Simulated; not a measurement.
# S4CsH2, a composed functional: a self-consistent calculation at fixed positions

Program: an electronic-structure code (development build), plane waves with its own PAW datasets. The cell is a known structure type with other elements put in, at an estimated volume. It was generated, and needn't be a real material.

## Input

Lengths are in Å, energies in eV and positions fractional. Keys for the starting density, mixing and convergence are left out.

```yaml
crystal:
  lattice:
    - [0.0, 5.639592, 0.0]
    - [5.639592, 0.0, 0.0]
    - [2.819796, 2.819796, -5.230103]
  atoms:
    - { symbol: S, position: [0.37, 0.38, 0.74] }
    - { symbol: S, position: [0.62, 0.11, 0.26] }
    - { symbol: S, position: [0.89, 0.88, 0.74] }
    - { symbol: S, position: [0.12, 0.63, 0.26] }
    - { symbol: Cs, position: [0.5, 0.5, 0.0] }
    - { symbol: H, position: [0.75, 0.25, 0.5] }
    - { symbol: H, position: [0.0, 0.0, 0.0] }
kpoints:
  mp_grid: { grid: [2, 2, 2], shift: [0, 0, 0] }
magnetization:
  spin_polarized: false
scf:
  occupations: { method: gaussian, width: 0.0147 }
hamiltonian:
  pseudopotentials: { kind: paw }
  xc: { exchange: pbe, correlation: pbe, exx: { coeff: 0.412 } }
basis:
  ecutwfc: 420
```

## Result

The hybrid ran on the mesh above. Its free energy and density were then corrected to a 4×4×4 mesh, by adding the change that a PBE run showed between the two meshes.

- Free energy: -9306.5968 eV per cell, -1329.5138 eV per atom (its zero depends on the PAW datasets)
- Valence electrons: 35
- k-points at the start of the run: 4
- Spin: not polarised

Electrons near each atom are the smooth valence density's integral over a sphere (radii in Å: S 1.32, Cs 1.40, H 0.66). The spheres may overlap, only waves up to 11 Å⁻¹ are summed, and the values aren't ionic charges.

| Atom | Electrons |
|---|---|
| S 1 | 5.06 |
| S 2 | 5.06 |
| S 3 | 5.06 |
| S 4 | 5.06 |
| Cs 5 | 6.89 |
| H 6 | 0.32 |
| H 7 | 0.34 |

Long-wave Fourier components of the smooth valence density, as its integral over the cell times exp(-iG·r), in electrons:

| h k l | d, Å | Re | Im |
|---|---|---|---|
| 0 0 1 | 5.230 | 4.83 | 0.00 |
| 0 1 0 | 4.964 | -4.50 | -0.31 |
| 0 1 1 | 4.964 | -4.50 | 0.31 |
| 1 0 0 | 4.964 | -4.50 | 0.31 |
| 1 0 1 | 4.964 | -4.50 | -0.31 |
| 1 1 1 | 3.988 | 4.29 | 0.00 |
| 1 -1 0 | 3.988 | 4.29 | 0.00 |
| 1 1 0 | 3.171 | 4.20 | 11.2 |
| 1 1 2 | 3.171 | 4.20 | -11.2 |
| 1 -1 1 | 3.171 | 4.20 | 11.2 |
| 1 -1 -1 | 3.171 | 4.20 | -11.2 |
| 0 1 2 | 2.966 | -2.33 | -0.60 |
| 0 1 -1 | 2.966 | -2.33 | 0.60 |
| 1 0 2 | 2.966 | -2.33 | 0.60 |

A later search on this cell and these settings reached a state 16 meV per atom lower, so the state above isn't the ground state.
